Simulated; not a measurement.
# Mg3HO7Ca2, r2SCAN: a self-consistent calculation at fixed positions

Program: an electronic-structure code (development build), plane waves with its own PAW datasets. The cell is a crystal's, with a point defect. It was generated, and needn't be a real material.

## Input

Lengths are in Å, energies in eV and positions fractional. Keys for the starting density, mixing and convergence are left out.

```yaml
crystal:
  lattice:
    - [0.00369, 5.880584, 0.045455]
    - [5.293667, -2.936819, 0.012954]
    - [1.574149, -0.035087, -4.497317]
  atoms:
    - { symbol: Mg, position: [0.255857, 0.99077, 0.982948] }
    - { symbol: Mg, position: [0.712162, 0.970316, 0.996977] }
    - { symbol: H, position: [0.6088, 0.200307, 0.037562] }
    - { symbol: O, position: [0.426699, 0.791289, 0.014481] }
    - { symbol: Ca, position: [0.675967, 0.429254, 0.34427] }
    - { symbol: Ca, position: [0.271559, 0.518457, 0.63611] }
    - { symbol: Mg, position: [0.99461, 0.005982, 0.5175] }
    - { symbol: O, position: [0.337701, 0.236297, 0.613188] }
    - { symbol: O, position: [0.171504, 0.809624, 0.370067] }
    - { symbol: O, position: [0.703113, 0.807293, 0.33238] }
    - { symbol: O, position: [0.855477, 0.230482, 0.636664] }
    - { symbol: O, position: [0.115519, 0.180985, 0.076429] }
    - { symbol: O, position: [0.908138, 0.825862, 0.85299] }
kpoints:
  mp_grid: { grid: [4, 4, 4], shift: [0.5, 0.5, 0.5] }
magnetization:
  spin_polarized: false
scf:
  occupations: { method: fermi_dirac }
  lower_state_search: "off"
hamiltonian:
  pseudopotentials: { kind: paw }
  xc: r2scan
basis:
  ecutwfc: 500
```

## Result

- Free energy: -13413.0976 eV per cell, -1031.7767 eV per atom (its zero depends on the PAW datasets)
- Energy extrapolated to zero smearing: -13412.8901 eV per cell
- Valence electrons: 93
- k-points at the start of the run: 32
- Spin: not polarised

Electrons near each atom are the smooth valence density's integral over a sphere (radii in Å: Mg 1.40, H 0.66, O 0.95, Ca 1.40). The spheres may overlap, only waves up to 11 Å⁻¹ are summed, and the values aren't ionic charges.

| Atom | Electrons |
|---|---|
| Mg 1 | 11.27 |
| Mg 2 | 13.22 |
| H 3 | 0.61 |
| O 4 | 5.78 |
| Ca 5 | 8.91 |
| Ca 6 | 9.01 |
| Mg 7 | 11.39 |
| O 8 | 5.87 |
| O 9 | 5.59 |
| O 10 | 5.76 |
| O 11 | 5.69 |
| O 12 | 5.61 |
| O 13 | 5.79 |

Long-wave Fourier components of the smooth valence density, as its integral over the cell times exp(-iG·r), in electrons:

| h k l | d, Å | Re | Im |
|---|---|---|---|
| 1 0 0 | 5.085 | 6.32 | -3.17 |
| 1 -1 0 | 5.057 | 14.4 | 3.54 |
| 0 1 0 | 5.010 | 22.3 | 3.01 |
| 0 0 1 | 4.507 | -0.51 | 1.66 |
| 0 1 1 | 4.070 | 24.4 | 8.39 |
| 1 -1 -1 | 3.707 | 0.86 | 2.13 |
| 1 0 1 | 3.658 | -0.21 | 3.79 |
| 1 0 -1 | 3.146 | -13.9 | -5.63 |
| 1 -1 1 | 3.103 | -12.8 | 4.63 |
| 2 -1 0 | 2.940 | 0.52 | -0.17 |
| 0 1 -1 | 2.914 | 9.43 | 6.44 |
| 1 1 0 | 2.912 | 9.03 | -1.61 |
| 1 -2 0 | 2.896 | 11.3 | 2.99 |
| 1 -2 -1 | 2.837 | -18.3 | 5.78 |

This state isn't known to be the ground state.
